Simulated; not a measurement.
# BaTiO3, a composed functional: a self-consistent calculation at fixed positions

Program: an electronic-structure code (development build), plane waves with its own PAW datasets. The cell is strained, with displaced atoms. It was generated, and needn't be a real material.

## Input

Lengths are in Å, energies in eV and positions fractional. Keys for the starting density, mixing and convergence are left out.

```yaml
crystal:
  lattice:
    - [4.079017, -0.023957, 0.009936]
    - [-0.013638, 4.063245, 0.017057]
    - [0.020194, 0.02723, 4.018558]
  atoms:
    - { symbol: Ba, position: [0.010357, 0.024878, 0.00764] }
    - { symbol: Ti, position: [0.488249, 0.454874, 0.486274], spin: 1.0 }
    - { symbol: O, position: [0.510727, 0.479123, 0.990001] }
    - { symbol: O, position: [0.030923, 0.513857, 0.529806] }
    - { symbol: O, position: [0.528984, 0.01006, 0.553165] }
kpoints:
  mp_grid: { grid: [3, 3, 3], shift: [0, 0, 0] }
magnetization:
  spin_polarized: true
scf:
  occupations: { method: gaussian, width: 0.0314 }
hamiltonian:
  pseudopotentials: { kind: paw }
  xc:
    exchange: pbe
    correlation: pbe
    exx: [{ coeff: 0.378, omega: 1.172 }, { coeff: 0.116 }]
basis:
  ecutwfc: 420
```

## Result

The hybrid ran on the mesh above. Its free energy and density were then corrected to a 5×5×5 mesh, by adding the change that a PBE run showed between the two meshes.

- Free energy: -10163.5167 eV per cell, -2032.7033 eV per atom (its zero depends on the PAW datasets)
- Valence electrons: 40
- k-points at the start of the run: 14
- Spin: collinear, with every site's spin moment under 0.01 μB

Electrons near each atom are the smooth valence density's integral over a sphere (radii in Å: Ba 1.40, Ti 1.40, O 0.95). The spheres may overlap, only waves up to 11 Å⁻¹ are summed, and the values aren't ionic charges.

| Atom | Electrons |
|---|---|
| Ba 1 | 7.42 |
| Ti 2 | 11.70 |
| O 3 | 5.73 |
| O 4 | 5.72 |
| O 5 | 5.74 |

Long-wave Fourier components of the smooth valence density, as its integral over the cell times exp(-iG·r), in electrons:

| h k l | d, Å | Re | Im |
|---|---|---|---|
| 1 0 0 | 4.079 | -8.50 | -0.73 |
| 0 1 0 | 4.063 | -8.20 | -3.85 |
| 0 0 1 | 4.018 | -8.09 | 2.03 |
| 1 -1 0 | 2.892 | 5.44 | -1.03 |
| 1 0 1 | 2.873 | 5.21 | 0.26 |
| 0 1 1 | 2.873 | 5.31 | 1.54 |
| 1 1 0 | 2.865 | 5.37 | 4.36 |
| 1 0 -1 | 2.852 | 5.49 | 1.16 |
| 0 1 -1 | 2.841 | 5.47 | 0.00 |
| 1 -1 -1 | 2.350 | 7.33 | 2.07 |
| 1 1 1 | 2.347 | 6.74 | -6.26 |
| 1 -1 1 | 2.345 | 6.78 | -2.42 |
| 1 1 -1 | 2.319 | 7.28 | -1.88 |
| 2 0 0 | 2.039 | 14.7 | -2.17 |

This state isn't known to be the ground state.
